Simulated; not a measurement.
# Ba3Bi2O8, r2SCAN: a self-consistent calculation at fixed positions

Program: an electronic-structure code (development build), plane waves with its own PAW datasets. The cell is a known structure type with other elements put in, at an estimated volume. It was generated, and needn't be a real material.

## Input

Lengths are in Å, energies in eV and positions fractional. Keys for the starting density, mixing and convergence are left out.

```yaml
crystal:
  lattice:
    - [6.117951, 0.0, 0.0]
    - [-3.058976, 5.298303, 0.0]
    - [-3.058976, 1.766098, 7.576324]
  atoms:
    - { symbol: Ba, position: [0.0, 0.0, 0.0] }
    - { symbol: Ba, position: [0.2053, 0.7947, 0.6159] }
    - { symbol: Ba, position: [0.7947, 0.2053, 0.3841] }
    - { symbol: Bi, position: [0.408, 0.592, 0.224] }
    - { symbol: Bi, position: [0.592, 0.408, 0.776] }
    - { symbol: O, position: [0.327, 0.673, 0.981] }
    - { symbol: O, position: [0.673, 0.327, 0.019] }
    - { symbol: O, position: [0.738, 0.262, 0.694] }
    - { symbol: O, position: [0.738, 0.782, 0.694] }
    - { symbol: O, position: [0.218, 0.262, 0.694] }
    - { symbol: O, position: [0.262, 0.738, 0.306] }
    - { symbol: O, position: [0.782, 0.738, 0.306] }
    - { symbol: O, position: [0.262, 0.218, 0.306] }
kpoints:
  mp_grid: { grid: [4, 4, 3], shift: [0.0, 0.0, 0.5] }
magnetization:
  spin_polarized: false
scf:
  occupations: { method: cold, width: 0.0387 }
  lower_state_search: "off"
hamiltonian:
  pseudopotentials: { kind: paw }
  xc: r2scan
basis:
  ecutwfc: 500
```

## Result

- Free energy: -47266.8997 eV per cell, -3635.9154 eV per atom (its zero depends on the PAW datasets)
- Energy extrapolated to zero smearing: -47266.8997 eV per cell
- Valence electrons: 108
- k-points at the start of the run: 17
- Spin: not polarised

Electrons near each atom are the smooth valence density's integral over a sphere (radii in Å: Ba 1.40, Bi 1.40, O 0.95). The spheres may overlap, only waves up to 11 Å⁻¹ are summed, and the values aren't ionic charges.

| Atom | Electrons |
|---|---|
| Ba 1 | 7.29 |
| Ba 2 | 7.29 |
| Ba 3 | 7.29 |
| Bi 4 | 13.79 |
| Bi 5 | 13.79 |
| O 6 | 5.75 |
| O 7 | 5.75 |
| O 8 | 5.68 |
| O 9 | 5.68 |
| O 10 | 5.68 |
| O 11 | 5.68 |
| O 12 | 5.68 |
| O 13 | 5.68 |

Long-wave Fourier components of the smooth valence density, as its integral over the cell times exp(-iG·r), in electrons:

| h k l | d, Å | Re | Im |
|---|---|---|---|
| 0 0 1 | 7.576 | -0.21 | 0.00 |
| 0 1 0 | 5.160 | -13.7 | 0.00 |
| 1 -1 -1 | 5.160 | -13.7 | 0.00 |
| 1 0 0 | 5.160 | -13.7 | 0.00 |
| 0 1 1 | 4.802 | 8.72 | 0.00 |
| 1 0 -1 | 4.802 | 8.72 | 0.00 |
| 1 -1 0 | 4.802 | 8.72 | 0.00 |
| 1 -1 -2 | 3.875 | -17.5 | 0.00 |
| 0 1 -1 | 3.875 | -17.5 | 0.00 |
| 1 0 1 | 3.875 | -17.5 | 0.00 |
| 0 0 2 | 3.788 | -25.6 | 0.00 |
| 0 1 2 | 3.450 | 16.4 | 0.00 |
| 1 -1 1 | 3.450 | 16.4 | 0.00 |
| 1 0 -2 | 3.450 | 16.4 | 0.00 |

This state isn't known to be the ground state.
